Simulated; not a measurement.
# Pd4Pb2La4, HSE06: a self-consistent calculation at fixed positions

Program: an electronic-structure code (development build), plane waves with its own PAW datasets. The cell is strained, with displaced atoms. It was generated, and needn't be a real material.

## Input

Lengths are in Å, energies in eV and positions fractional. Keys for the starting density, mixing and convergence are left out.

```yaml
crystal:
  lattice:
    - [7.779485, 0.016006, -0.008629]
    - [0.016006, 7.70542, 0.020274]
    - [-0.004269, 0.01003, 4.10269]
  atoms:
    - { symbol: Pd, position: [0.379239, 0.876142, 0.00707] }
    - { symbol: Pd, position: [0.123703, 0.393905, 0.999636] }
    - { symbol: Pd, position: [0.625628, 0.127762, 0.005491] }
    - { symbol: Pd, position: [0.864152, 0.621269, 0.007395] }
    - { symbol: Pb, position: [0.017417, 0.005577, 0.971548] }
    - { symbol: Pb, position: [0.487272, 0.493547, 0.001404] }
    - { symbol: La, position: [0.179808, 0.662213, 0.506211] }
    - { symbol: La, position: [0.329497, 0.186132, 0.504065] }
    - { symbol: La, position: [0.798119, 0.308567, 0.470154] }
    - { symbol: La, position: [0.660677, 0.826279, 0.487643] }
kpoints:
  mp_grid: { grid: [1, 1, 3], shift: [0, 0, 0] }
magnetization:
  spin_polarized: false
scf:
  occupations: { method: fermi_dirac }
hamiltonian:
  pseudopotentials: { kind: paw }
  xc: hse06
basis:
  ecutwfc: 420
```

## Result

The hybrid ran on the mesh above. Its free energy and density were then corrected to a 3×3×5 mesh, by adding the change that a PBE run showed between the two meshes.

- Free energy: -76748.8052 eV per cell, -7674.8805 eV per atom (its zero depends on the PAW datasets)
- Valence electrons: 144
- k-points at the start of the run: 2
- Spin: not polarised

Electrons near each atom are the smooth valence density's integral over a sphere (radii in Å: Pd 1.40, Pb 1.40, La 1.40). The spheres may overlap, only waves up to 11 Å⁻¹ are summed, and the values aren't ionic charges.

| Atom | Electrons |
|---|---|
| Pd 1 | 17.43 |
| Pd 2 | 17.44 |
| Pd 3 | 17.51 |
| Pd 4 | 17.37 |
| Pb 5 | 12.08 |
| Pb 6 | 12.17 |
| La 7 | 8.19 |
| La 8 | 8.20 |
| La 9 | 8.22 |
| La 10 | 8.18 |

Long-wave Fourier components of the smooth valence density, as its integral over the cell times exp(-iG·r), in electrons:

| h k l | d, Å | Re | Im |
|---|---|---|---|
| 1 0 0 | 7.779 | -3.69 | -0.96 |
| 0 1 0 | 7.705 | -2.03 | -1.08 |
| 1 1 0 | 5.486 | -14.1 | 1.84 |
| 1 -1 0 | 5.463 | -16.8 | 0.54 |
| 0 0 1 | 4.103 | 52.3 | -1.33 |
| 2 0 0 | 3.890 | 3.58 | -2.18 |
| 0 2 0 | 3.853 | 8.38 | -0.96 |
| 1 0 -1 | 3.632 | -1.61 | -2.66 |
| 0 1 1 | 3.629 | -1.41 | 2.08 |
| 1 0 1 | 3.626 | 2.76 | 1.32 |
| 0 1 -1 | 3.614 | -1.36 | -0.86 |
| 2 1 0 | 3.478 | -19.1 | -1.30 |
| 2 -1 0 | 3.467 | 24.2 | -1.85 |
| 1 2 0 | 3.458 | 26.8 | -7.10 |

This state isn't known to be the ground state.
